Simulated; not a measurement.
# HgCs2F6Mo, a composed functional: a self-consistent calculation at fixed positions

Program: an electronic-structure code (development build), plane waves with its own PAW datasets. The cell is a known structure type with other elements put in, at an estimated volume. It was generated, and needn't be a real material.

## Input

Lengths are in Å, energies in eV and positions fractional. Keys for the starting density, mixing and convergence are left out.

```yaml
crystal:
  lattice:
    - [0.0, 4.72699, 4.72699]
    - [4.72699, 0.0, 4.72699]
    - [4.72699, 4.72699, 0.0]
  atoms:
    - { symbol: Hg, position: [0.5, 0.5, 0.5] }
    - { symbol: Cs, position: [0.25, 0.25, 0.25] }
    - { symbol: Cs, position: [0.75, 0.75, 0.75] }
    - { symbol: F, position: [0.782, 0.218, 0.218] }
    - { symbol: F, position: [0.218, 0.782, 0.218] }
    - { symbol: F, position: [0.218, 0.782, 0.782] }
    - { symbol: F, position: [0.782, 0.218, 0.782] }
    - { symbol: F, position: [0.218, 0.218, 0.782] }
    - { symbol: F, position: [0.782, 0.782, 0.218] }
    - { symbol: Mo, position: [0.0, 0.0, 0.0] }
kpoints:
  mp_grid: { grid: [4, 4, 4], shift: [0.0, 0.0, 0.0] }
magnetization:
  spin_polarized: false
scf:
  occupations: { method: fermi_dirac }
  lower_state_search: "off"
hamiltonian:
  pseudopotentials: { kind: paw }
  xc: { exchange: { rpbe: 0.87, b88: 0.13 }, correlation: pbe }
basis:
  ecutwfc: 420
```

## Result

- Free energy: -35027.6981 eV per cell, -3502.7698 eV per atom (its zero depends on the PAW datasets)
- Energy extrapolated to zero smearing: -35027.4999 eV per cell
- Valence electrons: 94
- k-points at the start of the run: 8
- Spin: not polarised

Electrons near each atom are the smooth valence density's integral over a sphere (radii in Å: Hg 1.40, Cs 1.40, F 0.96, Mo 1.40). The spheres may overlap, only waves up to 11 Å⁻¹ are summed, and the values aren't ionic charges.

| Atom | Electrons |
|---|---|
| Hg 1 | 18.58 |
| Cs 2 | 6.70 |
| Cs 3 | 6.70 |
| F 4 | 6.68 |
| F 5 | 6.68 |
| F 6 | 6.68 |
| F 7 | 6.68 |
| F 8 | 6.68 |
| F 9 | 6.68 |
| Mo 10 | 12.60 |

Long-wave Fourier components of the smooth valence density, as its integral over the cell times exp(-iG·r), in electrons:

| h k l | d, Å | Re | Im |
|---|---|---|---|
| 0 0 1 | 5.458 | 1.77 | 0.00 |
| 0 1 0 | 5.458 | 1.77 | 0.00 |
| 1 0 0 | 5.458 | 1.77 | 0.00 |
| 1 1 1 | 5.458 | 1.77 | 0.00 |
| 0 1 1 | 4.727 | 29.7 | 0.00 |
| 1 0 1 | 4.727 | 29.7 | 0.00 |
| 1 1 0 | 4.727 | 29.7 | 0.00 |
| 0 1 -1 | 3.342 | 19.6 | 0.00 |
| 1 0 -1 | 3.342 | 19.6 | 0.00 |
| 1 1 2 | 3.342 | 19.6 | 0.00 |
| 1 2 1 | 3.342 | 19.6 | 0.00 |
| 1 -1 0 | 3.342 | 19.6 | 0.00 |
| 2 1 1 | 3.342 | 19.6 | 0.00 |
| 0 1 2 | 2.850 | -6.68 | 0.00 |

This state isn't known to be the ground state.
